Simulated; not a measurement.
# K2SnCl6, r2SCAN: a self-consistent calculation at fixed positions

Program: an electronic-structure code (development build), plane waves with its own PAW datasets. The cell is strained, with displaced atoms. It was generated, and needn't be a real material.

## Input

Lengths are in Å, energies in eV and positions fractional. Keys for the starting density, mixing and convergence are left out.

```yaml
crystal:
  lattice:
    - [-0.088056, 4.99295, 5.257364]
    - [4.842089, -0.060483, 5.229791]
    - [4.948157, 5.071446, -0.166552]
  atoms:
    - { symbol: K, position: [0.242942, 0.256045, 0.253317] }
    - { symbol: K, position: [0.730259, 0.749665, 0.761378] }
    - { symbol: Sn, position: [0.024844, 0.014076, 0.981517] }
    - { symbol: Cl, position: [0.751238, 0.250355, 0.226626] }
    - { symbol: Cl, position: [0.241133, 0.792896, 0.213676] }
    - { symbol: Cl, position: [0.248674, 0.727674, 0.780687] }
    - { symbol: Cl, position: [0.753976, 0.21045, 0.778342] }
    - { symbol: Cl, position: [0.212886, 0.233349, 0.786767] }
    - { symbol: Cl, position: [0.792628, 0.76701, 0.228036] }
kpoints:
  mp_grid: { grid: [3, 3, 3], shift: [0.0, 0.5, 0.0] }
magnetization:
  spin_polarized: false
scf:
  occupations: { method: fermi_dirac, width: 0.043 }
  lower_state_search: "off"
hamiltonian:
  pseudopotentials: { kind: paw }
  xc: r2scan
basis:
  ecutwfc: 500
```

## Result

- Free energy: -15639.1988 eV per cell, -1737.6888 eV per atom (its zero depends on the PAW datasets)
- Energy extrapolated to zero smearing: -15639.1988 eV per cell
- Valence electrons: 74
- k-points at the start of the run: 14
- Spin: not polarised

Electrons near each atom are the smooth valence density's integral over a sphere (radii in Å: K 1.40, Sn 1.40, Cl 1.28). The spheres may overlap, only waves up to 11 Å⁻¹ are summed, and the values aren't ionic charges.

| Atom | Electrons |
|---|---|
| K 1 | 7.77 |
| K 2 | 7.77 |
| Sn 3 | 12.57 |
| Cl 4 | 6.27 |
| Cl 5 | 6.32 |
| Cl 6 | 6.25 |
| Cl 7 | 6.25 |
| Cl 8 | 6.38 |
| Cl 9 | 6.24 |

Long-wave Fourier components of the smooth valence density, as the integral over the cell of the density times exp(-iG·r), in electrons:

| h k l | d, Å | Re | Im |
|---|---|---|---|
| 0 0 1 | 6.022 | 18.6 | 1.12 |
| 1 0 0 | 5.905 | 14.4 | -1.72 |
| 0 1 0 | 5.860 | 14.7 | -0.99 |
| 1 1 1 | 5.773 | 14.8 | -1.40 |
| 1 1 0 | 5.322 | 8.60 | -2.61 |
| 1 0 1 | 5.061 | 8.38 | -2.39 |
| 0 1 1 | 4.936 | 8.08 | 0.33 |
| 0 1 -1 | 3.717 | 12.9 | -0.89 |
| 1 0 -1 | 3.690 | 12.4 | -1.52 |
| 2 1 1 | 3.620 | 12.2 | -0.73 |
| 1 2 1 | 3.553 | 11.7 | -2.26 |
| 1 1 2 | 3.539 | 12.3 | -2.04 |
| 1 -1 0 | 3.529 | 12.0 | 0.78 |
| 1 1 -1 | 3.232 | 8.08 | -3.16 |

This state isn't known to be the ground state.
